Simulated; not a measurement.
# CrCaF6, r2SCAN: a self-consistent calculation at fixed positions

Program: an electronic-structure code (development build), plane waves with its own PAW datasets. The cell matches entry 1525280 of the Crystallography Open Database, at 0.968 times its volume per atom.

## Input

Lengths are in Å, energies in eV and positions fractional. Keys for the starting density, mixing and convergence are left out.

```yaml
crystal:
  lattice:
    - [2.63875225, 1.52348381, 4.6659529]
    - [-2.63875225, 1.52348381, 4.6659529]
    - [0.0, -3.04696762, 4.6659529]
  atoms:
    - { symbol: Cr, position: [0.0, 0.0, 0.0] }
    - { symbol: Ca, position: [0.5, 0.5, 0.5] }
    - { symbol: F, position: [0.22, 0.63, 0.925] }
    - { symbol: F, position: [0.925, 0.22, 0.63] }
    - { symbol: F, position: [0.63, 0.925, 0.22] }
    - { symbol: F, position: [0.78, 0.37, 0.075] }
    - { symbol: F, position: [0.075, 0.78, 0.37] }
    - { symbol: F, position: [0.37, 0.075, 0.78] }
kpoints:
  mp_grid: { grid: [4, 4, 4], shift: [0.5, 0.5, 0.5] }
magnetization:
  spin_polarized: true
scf:
  occupations: { method: gaussian, width: 0.0365 }
hamiltonian:
  pseudopotentials: { kind: paw }
  xc: r2scan
basis:
  ecutwfc: 500
```

## Result

- Free energy: -10071.8951 eV per cell, -1258.9869 eV per atom (its zero depends on the PAW datasets)
- Energy extrapolated to zero smearing: -10071.8951 eV per cell
- Valence electrons: 66
- k-points at the start of the run: 12
- Spin: collinear
- Total spin moment of the cell: about 2.0 μB

Electrons near each atom are the smooth valence density's integral over a sphere (radii in Å: Cr 1.40, Ca 1.40, F 0.96). The spheres may overlap, only waves up to 11 Å⁻¹ are summed, and the values aren't ionic charges. The spin moments are the program's own, from other spheres that don't overlap.

| Atom | Electrons | Spin moment, μB |
|---|---|---|
| Cr 1 | 14.46 | 1.68 |
| Ca 2 | 8.50 | 0.00 |
| F 3 | 6.73 | 0.00 |
| F 4 | 6.73 | 0.00 |
| F 5 | 6.73 | 0.00 |
| F 6 | 6.73 | 0.00 |
| F 7 | 6.73 | 0.00 |
| F 8 | 6.73 | 0.00 |

Long-wave Fourier components of the smooth valence density, as its integral over the cell times exp(-iG·r), in electrons:

| h k l | d, Å | Re | Im |
|---|---|---|---|
| 1 1 1 | 4.666 | 9.85 | 0.00 |
| 0 1 0 | 4.345 | 8.72 | 0.00 |
| 1 0 0 | 4.345 | 8.72 | 0.00 |
| 0 0 1 | 4.345 | 8.72 | 0.00 |
| 1 1 0 | 3.827 | 20.0 | 0.00 |
| 0 1 1 | 3.827 | 20.0 | 0.00 |
| 1 0 1 | 3.827 | 20.0 | 0.00 |
| 1 2 1 | 2.779 | 12.5 | 0.00 |
| 2 1 1 | 2.779 | 12.5 | 0.00 |
| 1 1 2 | 2.779 | 12.5 | 0.00 |
| 1 -1 0 | 2.639 | -0.92 | 0.00 |
| 0 1 -1 | 2.639 | -0.92 | 0.00 |
| 1 0 -1 | 2.639 | -0.92 | 0.00 |
| 2 2 1 | 2.387 | 0.22 | 0.00 |

This state isn't known to be the ground state.
